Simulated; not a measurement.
# V4O6, r2SCANh: a self-consistent calculation at fixed positions

Program: an electronic-structure code (development build), plane waves with its own PAW datasets. The cell is strained, with displaced atoms. It was generated, and needn't be a real material.

## Input

Lengths are in Å, energies in eV and positions fractional. Keys for the starting density, mixing and convergence are left out.

```yaml
crystal:
  lattice:
    - [5.41745899, -0.05687186, 0.01694616]
    - [3.15215194, 4.38953155, 0.10109433]
    - [3.19371834, 1.69284938, 4.16622011]
  atoms:
    - { symbol: V, position: [0.09993047, 0.10944559, 0.08472375] }
    - { symbol: V, position: [0.41836156, 0.41581088, 0.38135048] }
    - { symbol: V, position: [0.9012968, 0.91699518, 0.89052158] }
    - { symbol: V, position: [0.61249536, 0.60144534, 0.60081998] }
    - { symbol: O, position: [0.69763095, 0.79841165, 0.24776662] }
    - { symbol: O, position: [0.2414568, 0.70092136, 0.80816569] }
    - { symbol: O, position: [0.80447012, 0.25891922, 0.6940257] }
    - { symbol: O, position: [0.28241344, 0.21675432, 0.74675291] }
    - { symbol: O, position: [0.74407076, 0.30687701, 0.19003925] }
    - { symbol: O, position: [0.16798974, 0.76941294, 0.30565905] }
kpoints:
  mp_grid: { grid: [3, 3, 3], shift: [0, 0, 0] }
magnetization:
  spin_polarized: false
scf:
  occupations: { method: methfessel_paxton, width: 0.0126 }
hamiltonian:
  pseudopotentials: { kind: paw }
  xc: r2scanh
basis:
  ecutwfc: 500
```

## Result

The hybrid ran on the mesh above. Its free energy and density were then corrected to a 4×5×5 mesh, by adding the change that an r2SCAN run showed between the two meshes.

- Free energy: -15049.9342 eV per cell, -1504.9934 eV per atom (its zero depends on the PAW datasets)
- Valence electrons: 88
- k-points at the start of the run: 14
- Spin: not polarised

Electrons near each atom are the smooth valence density's integral over a sphere (radii in Å: V 1.40, O 0.95). The spheres may overlap, only waves up to 11 Å⁻¹ are summed, and the values aren't ionic charges.

| Atom | Electrons |
|---|---|
| V 1 | 18.01 |
| V 2 | 17.33 |
| V 3 | 17.79 |
| V 4 | 17.36 |
| O 5 | 6.50 |
| O 6 | 6.40 |
| O 7 | 6.86 |
| O 8 | 6.60 |
| O 9 | 6.69 |
| O 10 | 6.55 |

Long-wave Fourier components of the smooth valence density, as the integral over the cell of the density times exp(-iG·r), in electrons:

| h k l | d, Å | Re | Im |
|---|---|---|---|
| 1 1 1 | 4.629 | 1.58 | -0.55 |
| 1 0 0 | 4.144 | 1.56 | 1.69 |
| 0 0 1 | 4.120 | 1.09 | 0.42 |
| 0 1 0 | 4.049 | -0.67 | -0.48 |
| 0 1 1 | 3.736 | 21.3 | -0.94 |
| 1 0 1 | 3.640 | 20.4 | 0.63 |
| 1 1 0 | 3.587 | 21.7 | -1.54 |
| 1 1 2 | 2.737 | -32.4 | -0.14 |
| 2 1 1 | 2.690 | -31.0 | 1.66 |
| 1 2 1 | 2.674 | -31.1 | 2.17 |
| 1 0 -1 | 2.509 | 19.9 | -3.55 |
| 1 -1 0 | 2.494 | 21.6 | -0.47 |
| 0 1 -1 | 2.438 | 19.5 | -2.87 |
| 1 2 2 | 2.368 | -1.18 | -0.84 |

This state isn't known to be the ground state.
